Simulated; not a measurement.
# ClF5KTl2Mo, PBE: a self-consistent calculation at fixed positions

Program: an electronic-structure code (development build), plane waves with its own PAW datasets. The cell is a crystal's, with a point defect. It was generated, and needn't be a real material.

## Input

Lengths are in Å, energies in eV and positions fractional. Keys for the starting density, mixing and convergence are left out.

```yaml
crystal:
  lattice:
    - [0.002463, 4.564918, 4.612543]
    - [4.607952, 0.078133, 4.536872]
    - [4.631009, 4.512305, 0.055076]
  atoms:
    - { symbol: Cl, position: [0.772462, 0.227145, 0.220056] }
    - { symbol: F, position: [0.236135, 0.766936, 0.22577] }
    - { symbol: F, position: [0.220283, 0.781504, 0.7752] }
    - { symbol: F, position: [0.778394, 0.225721, 0.77532] }
    - { symbol: F, position: [0.226681, 0.228006, 0.773144] }
    - { symbol: F, position: [0.778279, 0.775615, 0.223792] }
    - { symbol: K, position: [0.497328, 0.499968, 0.503602] }
    - { symbol: Tl, position: [0.246161, 0.24825, 0.252738] }
    - { symbol: Tl, position: [0.756648, 0.758113, 0.737785] }
    - { symbol: Mo, position: [0.993848, 0.995419, 0.001904] }
kpoints:
  mp_grid: { grid: [4, 4, 4], shift: [0.0, 0.5, 0.0] }
magnetization:
  spin_polarized: false
scf:
  occupations: { method: fermi_dirac }
  lower_state_search: "off"
hamiltonian:
  pseudopotentials: { kind: paw }
  xc: pbe
basis:
  ecutwfc: 420
```

## Result

- Free energy: -34507.3285 eV per cell, -3450.7328 eV per atom (its zero depends on the PAW datasets)
- Energy extrapolated to zero smearing: -34507.1445 eV per cell
- Valence electrons: 91
- k-points at the start of the run: 32
- Spin: not polarised

Electrons near each atom are the smooth valence density's integral over a sphere (radii in Å: Cl 1.28, F 0.96, K 1.40, Tl 1.40, Mo 1.40). The spheres may overlap, only waves up to 11 Å⁻¹ are summed, and the values aren't ionic charges.

| Atom | Electrons |
|---|---|
| Cl 1 | 6.56 |
| F 2 | 6.69 |
| F 3 | 6.70 |
| F 4 | 6.71 |
| F 5 | 6.68 |
| F 6 | 6.71 |
| K 7 | 7.99 |
| Tl 8 | 11.09 |
| Tl 9 | 11.10 |
| Mo 10 | 13.17 |

Long-wave Fourier components of the smooth valence density, as its integral over the cell times exp(-iG·r), in electrons:

| h k l | d, Å | Re | Im |
|---|---|---|---|
| 1 1 1 | 5.312 | 9.87 | 1.39 |
| 1 0 0 | 5.308 | 10.5 | -0.69 |
| 0 0 1 | 5.224 | 9.09 | 0.95 |
| 0 1 0 | 5.190 | 10.2 | 1.16 |
| 0 1 1 | 4.618 | 12.6 | 0.54 |
| 1 1 0 | 4.546 | 10.4 | 1.33 |
| 1 0 1 | 4.498 | 10.3 | 0.78 |
| 1 0 -1 | 3.247 | 20.0 | -0.76 |
| 2 1 1 | 3.245 | 16.4 | 2.15 |
| 1 2 1 | 3.232 | 20.0 | 1.36 |
| 1 1 2 | 3.232 | 20.0 | 1.22 |
| 1 -1 0 | 3.213 | 19.7 | 0.06 |
| 0 1 -1 | 3.152 | 15.6 | -0.71 |
| 1 2 2 | 2.783 | 1.57 | -1.33 |

This state isn't known to be the ground state.
